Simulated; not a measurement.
# K5B2P4, a composed functional: a self-consistent calculation at fixed positions

Program: an electronic-structure code (development build), plane waves with its own PAW datasets. The cell is a crystal's, with a point defect. It was generated, and needn't be a real material.

## Input

Lengths are in Å, energies in eV and positions fractional. Keys for the starting density, mixing and convergence are left out.

```yaml
crystal:
  lattice:
    - [4.793463, 4.563338, -0.023765]
    - [4.689297, -4.453691, -0.05395]
    - [3.33926, 0.009243, -8.540323]
  atoms:
    - { symbol: K, position: [0.161413, 0.260314, 0.513886] }
    - { symbol: K, position: [0.75003, 0.831034, 0.977384] }
    - { symbol: K, position: [0.255169, 0.143626, 0.024058] }
    - { symbol: B, position: [0.736102, 0.278471, 0.745658] }
    - { symbol: B, position: [0.293214, 0.720831, 0.243157] }
    - { symbol: K, position: [0.337026, 0.640224, 0.755177] }
    - { symbol: K, position: [0.665196, 0.33355, 0.251247] }
    - { symbol: P, position: [0.587762, 0.157449, 0.644927] }
    - { symbol: P, position: [0.87433, 0.411429, 0.849576] }
    - { symbol: P, position: [0.408048, 0.84766, 0.355789] }
    - { symbol: P, position: [0.151105, 0.589801, 0.150084] }
kpoints:
  mp_grid: { grid: [3, 3, 2], shift: [0.5, 0.0, 0.5] }
magnetization:
  spin_polarized: false
scf:
  occupations: { method: fermi_dirac }
  lower_state_search: "off"
hamiltonian:
  pseudopotentials: { kind: paw }
  xc:
    exchange: { pbe: { weight: 1.0, kappa: 0.737, mu: 0.2496 } }
    correlation: pbe
basis:
  ecutwfc: 420
```

## Result

- Free energy: -11078.3034 eV per cell, -1007.1185 eV per atom (its zero depends on the PAW datasets)
- Energy extrapolated to zero smearing: -11078.1973 eV per cell
- Valence electrons: 71
- k-points at the start of the run: 9
- Spin: not polarised

Electrons near each atom are the smooth valence density's integral over a sphere (radii in Å: K 1.40, B 1.15, P 1.39). The spheres may overlap, only waves up to 11 Å⁻¹ are summed, and the values aren't ionic charges.

| Atom | Electrons |
|---|---|
| K 1 | 7.82 |
| K 2 | 7.83 |
| K 3 | 7.84 |
| B 4 | 2.87 |
| B 5 | 3.01 |
| K 6 | 7.82 |
| K 7 | 7.82 |
| P 8 | 4.52 |
| P 9 | 4.52 |
| P 10 | 4.55 |
| P 11 | 4.60 |

Long-wave Fourier components of the smooth valence density, as its integral over the cell times exp(-iG·r), in electrons:

| h k l | d, Å | Re | Im |
|---|---|---|---|
| 0 0 1 | 8.512 | 7.90 | 0.65 |
| 1 0 0 | 6.375 | -6.64 | -6.77 |
| 0 1 0 | 6.223 | -4.05 | -7.53 |
| 1 0 1 | 5.906 | 0.75 | 6.66 |
| 0 1 1 | 5.821 | 2.04 | 7.02 |
| 1 1 1 | 4.684 | -7.07 | 1.44 |
| 1 0 -1 | 4.557 | 3.41 | 4.10 |
| 1 -1 0 | 4.508 | -5.54 | 3.98 |
| 0 1 -1 | 4.484 | 2.41 | 8.66 |
| 1 1 0 | 4.401 | -0.86 | -3.04 |
| 0 0 2 | 4.256 | -1.63 | -0.97 |
| 1 0 2 | 4.072 | 4.71 | -5.49 |
| 0 1 2 | 4.055 | 8.76 | -5.34 |
| 1 -1 -1 | 3.995 | 13.0 | -5.22 |

This state isn't known to be the ground state.
